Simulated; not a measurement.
# ZrAs, PBE0: a self-consistent calculation at fixed positions

Program: an electronic-structure code (development build), plane waves with its own PAW datasets. The cell is a known structure type with other elements put in, at an estimated volume. It was generated, and needn't be a real material.

## Input

Lengths are in Å, energies in eV and positions fractional. Keys for the starting density, mixing and convergence are left out.

```yaml
crystal:
  lattice:
    - [0.0, 2.690652, 2.690652]
    - [2.690652, 0.0, 2.690652]
    - [2.690652, 2.690652, 0.0]
  atoms:
    - { symbol: Zr, position: [0.0, 0.0, 0.0] }
    - { symbol: As, position: [0.5, 0.5, 0.5] }
kpoints:
  mp_grid: { grid: [4, 4, 4], shift: [0, 0, 0] }
magnetization:
  spin_polarized: false
scf:
  occupations: { method: fermi_dirac }
hamiltonian:
  pseudopotentials: { kind: paw }
  xc: pbe0
basis:
  ecutwfc: 420
```

## Result

The hybrid ran on the mesh above. Its free energy and density were then corrected to a 6×6×6 mesh, by adding the change that a PBE run showed between the two meshes.

- Free energy: -9045.4150 eV per cell, -4522.7075 eV per atom (its zero depends on the PAW datasets)
- Valence electrons: 27
- k-points at the start of the run: 8
- Spin: not polarised

Electrons near each atom are the smooth valence density's integral over a sphere (radii in Å: Zr 1.40, As 1.40). The spheres may overlap, only waves up to 11 Å⁻¹ are summed, and the values aren't ionic charges.

| Atom | Electrons |
|---|---|
| Zr 1 | 10.06 |
| As 2 | 14.53 |

Long-wave Fourier components of the smooth valence density, as the integral over the cell of the density times exp(-iG·r), in electrons:

| h k l | d, Å | Re | Im |
|---|---|---|---|
| 0 0 1 | 3.107 | -4.26 | 0.00 |
| 0 1 0 | 3.107 | -4.26 | 0.00 |
| 1 0 0 | 3.107 | -4.26 | 0.00 |
| 1 1 1 | 3.107 | -4.26 | 0.00 |
| 0 1 1 | 2.691 | 14.4 | 0.00 |
| 1 0 1 | 2.691 | 14.4 | 0.00 |
| 1 1 0 | 2.691 | 14.4 | 0.00 |
| 0 1 -1 | 1.903 | 9.59 | 0.00 |
| 1 0 -1 | 1.903 | 9.59 | 0.00 |
| 1 1 2 | 1.903 | 9.59 | 0.00 |
| 1 2 1 | 1.903 | 9.59 | 0.00 |
| 1 -1 0 | 1.903 | 9.59 | 0.00 |
| 2 1 1 | 1.903 | 9.59 | 0.00 |
| 0 1 2 | 1.623 | -3.69 | 0.00 |

This state isn't known to be the ground state.
